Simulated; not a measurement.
# Ba4Si2Ga2N2, r2SCAN: a self-consistent calculation at fixed positions

Program: an electronic-structure code (development build), plane waves with its own PAW datasets. The cell is a known structure type with other elements put in, at an estimated volume, with no exact symmetry. It was generated, and needn't be a real material.

## Input

Lengths are in Å, energies in eV and positions fractional. Keys for the starting density, mixing and convergence are left out.

```yaml
crystal:
  lattice:
    - [7.04559437, 0.06494172, 0.02630043]
    - [0.03771575, 4.15544991, 0.02363503]
    - [-2.89584765, 0.02249201, 8.78094204]
  atoms:
    - { symbol: Ba, position: [0.798646, 0.259344, 0.033723] }
    - { symbol: Ba, position: [0.199621, 0.743415, 0.971982] }
    - { symbol: Ba, position: [0.822019, 0.253237, 0.611117] }
    - { symbol: Ba, position: [0.185737, 0.742941, 0.384618] }
    - { symbol: Si, position: [0.325903, 0.251542, 0.692546] }
    - { symbol: Si, position: [0.663706, 0.758333, 0.293106] }
    - { symbol: Ga, position: [0.457519, 0.236349, 0.246377] }
    - { symbol: Ga, position: [0.536907, 0.745031, 0.748994] }
    - { symbol: "N", position: [0.185713, 0.256561, 0.176123] }
    - { symbol: "N", position: [0.812274, 0.76132, 0.821936] }
kpoints:
  mp_grid: { grid: [3, 4, 2], shift: [0.0, 0.0, 0.5] }
magnetization:
  spin_polarized: false
scf:
  occupations: { method: methfessel_paxton, width: 0.0101 }
  lower_state_search: "off"
hamiltonian:
  pseudopotentials: { kind: paw }
  xc: r2scan
basis:
  ecutwfc: 500
```

## Result

- Free energy: -33492.4064 eV per cell, -3349.2406 eV per atom (its zero depends on the PAW datasets)
- Energy extrapolated to zero smearing: -33492.4064 eV per cell
- Valence electrons: 84
- k-points at the start of the run: 12
- Spin: not polarised

Electrons near each atom are the smooth valence density's integral over a sphere (radii in Å: Ba 1.40, Si 1.40, Ga 1.40, N 1.02). The spheres may overlap, only waves up to 11 Å⁻¹ are summed, and the values aren't ionic charges.

| Atom | Electrons |
|---|---|
| Ba 1 | 7.41 |
| Ba 2 | 7.41 |
| Ba 3 | 7.37 |
| Ba 4 | 7.38 |
| Si 5 | 3.22 |
| Si 6 | 3.24 |
| Ga 7 | 12.56 |
| Ga 8 | 12.46 |
| N 9 | 4.85 |
| N 10 | 4.81 |

Long-wave Fourier components of the smooth valence density, as its integral over the cell times exp(-iG·r), in electrons:

| h k l | d, Å | Re | Im |
|---|---|---|---|
| 0 0 1 | 8.791 | 6.17 | -0.54 |
| 1 0 0 | 6.698 | -11.4 | -0.62 |
| 1 0 -1 | 6.362 | 16.8 | -0.04 |
| 1 0 1 | 4.675 | -11.6 | 0.20 |
| 0 0 2 | 4.396 | -18.3 | -1.37 |
| 1 0 -2 | 4.344 | 19.0 | -0.07 |
| 0 1 0 | 4.155 | -0.10 | 0.03 |
| 0 1 1 | 3.773 | -19.6 | -0.84 |
| 0 1 -1 | 3.740 | 19.3 | 0.74 |
| 1 1 0 | 3.564 | 0.76 | -0.16 |
| 2 0 -1 | 3.513 | -2.51 | -0.88 |
| 1 -1 0 | 3.498 | -2.14 | 0.66 |
| 1 1 -1 | 3.498 | -16.6 | -0.91 |
| 1 -1 -1 | 3.460 | 16.7 | -1.75 |

This state isn't known to be the ground state.
